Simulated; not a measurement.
# Y2Mn2O6, r2SCAN: a self-consistent calculation at fixed positions

Program: an electronic-structure code (development build), plane waves with its own PAW datasets. The cell is strained, with displaced atoms. It was generated, and needn't be a real material.

## Input

Lengths are in Å, energies in eV and positions fractional. Keys for the starting density, mixing and convergence are left out.

```yaml
crystal:
  lattice:
    - [1.813435, 3.085571, 0.064332]
    - [-3.647182, 0.011721, -0.097162]
    - [0.303882, 0.056886, 11.282978]
  atoms:
    - { symbol: "Y", position: [0.009194, 0.000242, 0.999305] }
    - { symbol: "Y", position: [0.004422, 0.994604, 0.497913] }
    - { symbol: Mn, position: [0.668577, 0.337662, 0.250837] }
    - { symbol: Mn, position: [0.328699, 0.662391, 0.747675] }
    - { symbol: O, position: [0.000808, 0.996926, 0.253037] }
    - { symbol: O, position: [0.003737, 0.008356, 0.750766] }
    - { symbol: O, position: [0.669209, 0.331384, 0.088421] }
    - { symbol: O, position: [0.330805, 0.656091, 0.585758] }
    - { symbol: O, position: [0.66378, 0.339372, 0.41357] }
    - { symbol: O, position: [0.323692, 0.657662, 0.912073] }
kpoints:
  mp_grid: { grid: [6, 6, 2], shift: [0.5, 0.0, 0.5] }
magnetization:
  spin_polarized: false
scf:
  occupations: { method: fermi_dirac }
  lower_state_search: "off"
hamiltonian:
  pseudopotentials: { kind: paw }
  xc: r2scan
basis:
  ecutwfc: 500
```

## Result

- Free energy: -18946.8659 eV per cell, -1894.6866 eV per atom (its zero depends on the PAW datasets)
- Energy extrapolated to zero smearing: -18946.6080 eV per cell
- Valence electrons: 88
- k-points at the start of the run: 36
- Spin: not polarised

Electrons near each atom are the smooth valence density's integral over a sphere (radii in Å: Y 1.40, Mn 1.40, O 0.95). The spheres may overlap, only waves up to 11 Å⁻¹ are summed, and the values aren't ionic charges.

| Atom | Electrons |
|---|---|
| Y 1 | 8.93 |
| Y 2 | 8.96 |
| Mn 3 | 15.13 |
| Mn 4 | 15.09 |
| O 5 | 5.61 |
| O 6 | 5.61 |
| O 7 | 5.80 |
| O 8 | 5.81 |
| O 9 | 5.82 |
| O 10 | 5.80 |

Long-wave Fourier components of the smooth valence density, as its integral over the cell times exp(-iG·r), in electrons:

| h k l | d, Å | Re | Im |
|---|---|---|---|
| 0 0 1 | 11.270 | -0.45 | -0.12 |
| 0 0 2 | 5.635 | -10.2 | 0.35 |
| 0 0 3 | 3.757 | 0.50 | -0.16 |
| 0 1 0 | 3.148 | -0.72 | -0.22 |
| 1 -1 0 | 3.129 | 0.75 | -0.67 |
| 1 0 0 | 3.091 | 0.93 | -0.85 |
| 0 1 -1 | 3.065 | 25.9 | -0.12 |
| 1 -1 1 | 3.056 | -27.2 | -0.14 |
| 0 1 1 | 3.001 | -25.0 | -0.57 |
| 1 0 1 | 2.989 | 26.7 | 0.20 |
| 1 -1 -1 | 2.976 | 25.9 | 0.17 |
| 1 0 -1 | 2.973 | -26.0 | -0.38 |
| 0 0 4 | 2.818 | 28.0 | 0.29 |
| 0 1 -2 | 2.798 | 7.03 | -0.07 |

This state isn't known to be the ground state.
